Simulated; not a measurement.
# ZnAl2Se4, r2SCAN: a self-consistent calculation at fixed positions

Program: an electronic-structure code (development build), plane waves with its own PAW datasets. The cell is strained, with displaced atoms. It was generated, and needn't be a real material.

## Input

Lengths are in Å, energies in eV and positions fractional. Keys for the starting density, mixing and convergence are left out.

```yaml
crystal:
  lattice:
    - [0.006664, 5.706048, -0.013616]
    - [5.688714, 0.006664, -0.041795]
    - [2.889081, 2.869841, -5.683118]
  atoms:
    - { symbol: Zn, position: [0.002731, 0.000692, 0.9934] }
    - { symbol: Al, position: [0.763393, 0.247232, 0.504411] }
    - { symbol: Se, position: [0.406515, 0.381729, 0.720252] }
    - { symbol: Se, position: [0.615943, 0.106731, 0.281421] }
    - { symbol: Se, position: [0.840599, 0.873809, 0.770318] }
    - { symbol: Se, position: [0.159624, 0.609803, 0.247471] }
    - { symbol: Al, position: [0.486286, 0.4664, 0.997185] }
kpoints:
  mp_grid: { grid: [4, 4, 3], shift: [0.0, 0.0, 0.0] }
magnetization:
  spin_polarized: false
scf:
  occupations: { method: fermi_dirac }
  lower_state_search: "off"
hamiltonian:
  pseudopotentials: { kind: paw }
  xc: r2scan
basis:
  ecutwfc: 500
```

## Result

- Free energy: -26325.4113 eV per cell, -3760.7730 eV per atom (its zero depends on the PAW datasets)
- Energy extrapolated to zero smearing: -26325.4113 eV per cell
- Valence electrons: 82
- k-points at the start of the run: 26
- Spin: not polarised

Electrons near each atom are the smooth valence density's integral over a sphere (radii in Å: Zn 1.40, Al 1.40, Se 1.40). The spheres may overlap, only waves up to 11 Å⁻¹ are summed, and the values aren't ionic charges.

| Atom | Electrons |
|---|---|
| Zn 1 | 11.11 |
| Al 2 | 2.24 |
| Se 3 | 15.20 |
| Se 4 | 15.09 |
| Se 5 | 15.19 |
| Se 6 | 15.11 |
| Al 7 | 2.07 |

Long-wave Fourier components of the smooth valence density, as the integral over the cell of the density times exp(-iG·r), in electrons:

| h k l | d, Å | Re | Im |
|---|---|---|---|
| 0 0 1 | 5.655 | 7.12 | 0.42 |
| 0 1 1 | 5.112 | 9.40 | 6.08 |
| 1 0 1 | 5.104 | 7.17 | -1.70 |
| 1 0 0 | 5.085 | 1.95 | 2.72 |
| 0 1 0 | 5.052 | 8.53 | -1.10 |
| 1 1 1 | 4.033 | 9.34 | -1.61 |
| 1 -1 0 | 4.024 | 9.60 | 5.21 |
| 1 1 2 | 3.305 | 7.59 | -45.4 |
| 1 -1 -1 | 3.289 | 7.72 | -44.8 |
| 1 -1 1 | 3.268 | 15.0 | 45.3 |
| 1 1 0 | 3.262 | 9.59 | 45.2 |
| 0 1 2 | 3.164 | 6.87 | 7.51 |
| 1 0 2 | 3.152 | 4.93 | 1.58 |
| 1 0 -1 | 3.139 | 17.7 | 0.84 |

This state isn't known to be the ground state.
